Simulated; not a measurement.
# H2In2Sr, PBE0: a self-consistent calculation at fixed positions

Program: an electronic-structure code (development build), plane waves with its own PAW datasets. The cell is a known structure type with other elements put in, then strained and with its atoms displaced. It was generated, and needn't be a real material.

## Input

Lengths are in Å, energies in eV and positions fractional. Keys for the starting density, mixing and convergence are left out.

```yaml
crystal:
  lattice:
    - [2.534837, 4.357441, 0.020086]
    - [-2.427939, 4.295723, 0.075618]
    - [-0.057938, 0.057649, 5.231622]
  atoms:
    - { symbol: H, position: [0.316075, 0.344533, 0.106355] }
    - { symbol: H, position: [0.677053, 0.684511, 0.910277] }
    - { symbol: In, position: [0.316894, 0.311717, 0.438147] }
    - { symbol: In, position: [0.696003, 0.660709, 0.542529] }
    - { symbol: Sr, position: [0.998249, 0.971754, 0.990578] }
kpoints:
  mp_grid: { grid: [3, 3, 2], shift: [0, 0, 0] }
magnetization:
  spin_polarized: false
scf:
  occupations: { method: fermi_dirac, width: 0.0547 }
hamiltonian:
  pseudopotentials: { kind: paw }
  xc: pbe0
basis:
  ecutwfc: 420
```

## Result

The hybrid ran on the mesh above. Its free energy and density were then corrected to a 4×4×4 mesh, by adding the change that a PBE run showed between the two meshes.

- Free energy: -14781.5932 eV per cell, -2956.3186 eV per atom (its zero depends on the PAW datasets)
- Valence electrons: 38
- k-points at the start of the run: 10
- Spin: not polarised

Electrons near each atom are the smooth valence density's integral over a sphere (radii in Å: H 0.66, In 1.40, Sr 1.40). The spheres may overlap, only waves up to 11 Å⁻¹ are summed, and the values aren't ionic charges.

| Atom | Electrons |
|---|---|
| H 1 | 0.66 |
| H 2 | 0.62 |
| In 3 | 11.60 |
| In 4 | 11.52 |
| Sr 5 | 7.89 |

Long-wave Fourier components of the smooth valence density, as its integral over the cell times exp(-iG·r), in electrons:

| h k l | d, Å | Re | Im |
|---|---|---|---|
| 0 0 1 | 5.230 | -11.5 | -0.86 |
| 1 0 0 | 4.351 | -1.62 | 0.35 |
| 1 1 0 | 4.325 | -7.56 | 0.70 |
| 0 1 0 | 4.257 | -3.45 | 0.45 |
| 1 1 1 | 3.370 | 19.2 | 2.81 |
| 1 0 -1 | 3.359 | 16.1 | -1.31 |
| 0 1 1 | 3.352 | 6.02 | 1.79 |
| 1 0 1 | 3.331 | 4.62 | 0.42 |
| 1 1 -1 | 3.297 | 9.74 | 0.60 |
| 0 1 -1 | 3.253 | 16.6 | 0.91 |
| 0 0 2 | 2.615 | 14.8 | 1.69 |
| 2 1 0 | 2.520 | 16.7 | 0.72 |
| 1 -1 0 | 2.480 | 16.9 | -2.02 |
| 1 2 0 | 2.466 | 16.4 | 2.65 |

This state isn't known to be the ground state.
